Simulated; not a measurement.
# Mn4As4, r2SCAN: a self-consistent calculation at fixed positions

Program: an electronic-structure code (development build), plane waves with its own PAW datasets. The cell is a known structure type with other elements put in, then strained and with its atoms displaced. It was generated, and needn't be a real material.

## Input

Lengths are in Å, energies in eV and positions fractional. Keys for the starting density, mixing and convergence are left out.

```yaml
crystal:
  lattice:
    - [6.163788, 0.176474, 0.076621]
    - [0.156869, 5.499177, 0.011231]
    - [0.041094, 0.006776, 3.229393]
  atoms:
    - { symbol: Mn, position: [0.202113, 0.986642, 0.24837] }
    - { symbol: Mn, position: [0.789618, 0.002994, 0.739283] }
    - { symbol: Mn, position: [0.695173, 0.508307, 0.758666] }
    - { symbol: Mn, position: [0.312267, 0.490329, 0.265485] }
    - { symbol: As, position: [0.554084, 0.186035, 0.271044] }
    - { symbol: As, position: [0.415834, 0.812819, 0.731417] }
    - { symbol: As, position: [0.078773, 0.300973, 0.745636] }
    - { symbol: As, position: [0.94588, 0.689223, 0.291448] }
kpoints:
  mp_grid: { grid: [3, 4, 6], shift: [0.5, 0.0, 0.5] }
magnetization:
  spin_polarized: false
scf:
  occupations: { method: cold, width: 0.0649 }
  lower_state_search: "off"
hamiltonian:
  pseudopotentials: { kind: paw }
  xc: r2scan
basis:
  ecutwfc: 500
```

## Result

- Free energy: -35072.9793 eV per cell, -4384.1224 eV per atom (its zero depends on the PAW datasets)
- Energy extrapolated to zero smearing: -35072.9810 eV per cell
- Valence electrons: 120
- k-points at the start of the run: 36
- Spin: not polarised

Electrons near each atom are the smooth valence density's integral over a sphere (radii in Å: Mn 1.40, As 1.40). The spheres may overlap, only waves up to 11 Å⁻¹ are summed, and the values aren't ionic charges.

| Atom | Electrons |
|---|---|
| Mn 1 | 15.24 |
| Mn 2 | 14.90 |
| Mn 3 | 14.81 |
| Mn 4 | 15.13 |
| As 5 | 14.66 |
| As 6 | 14.68 |
| As 7 | 14.46 |
| As 8 | 14.50 |

Long-wave Fourier components of the smooth valence density, as its integral over the cell times exp(-iG·r), in electrons:

| h k l | d, Å | Re | Im |
|---|---|---|---|
| 1 0 0 | 6.155 | -2.21 | -3.77 |
| 0 1 0 | 5.492 | 1.16 | 0.52 |
| 1 1 0 | 4.219 | -0.36 | 1.17 |
| 1 -1 0 | 3.987 | -0.46 | -2.05 |
| 0 0 1 | 3.229 | -6.75 | 0.30 |
| 2 0 0 | 3.077 | -7.37 | 0.17 |
| 1 0 1 | 2.889 | -23.1 | 0.46 |
| 1 0 -1 | 2.830 | 22.0 | -0.27 |
| 0 1 1 | 2.787 | -0.02 | -1.45 |
| 0 1 -1 | 2.780 | -0.09 | -2.14 |
| 2 1 0 | 2.752 | -26.7 | -1.54 |
| 0 2 0 | 2.746 | 11.4 | 0.50 |
| 2 -1 0 | 2.622 | 21.9 | 0.61 |
| 1 1 1 | 2.588 | 32.0 | -4.27 |

This state isn't known to be the ground state.
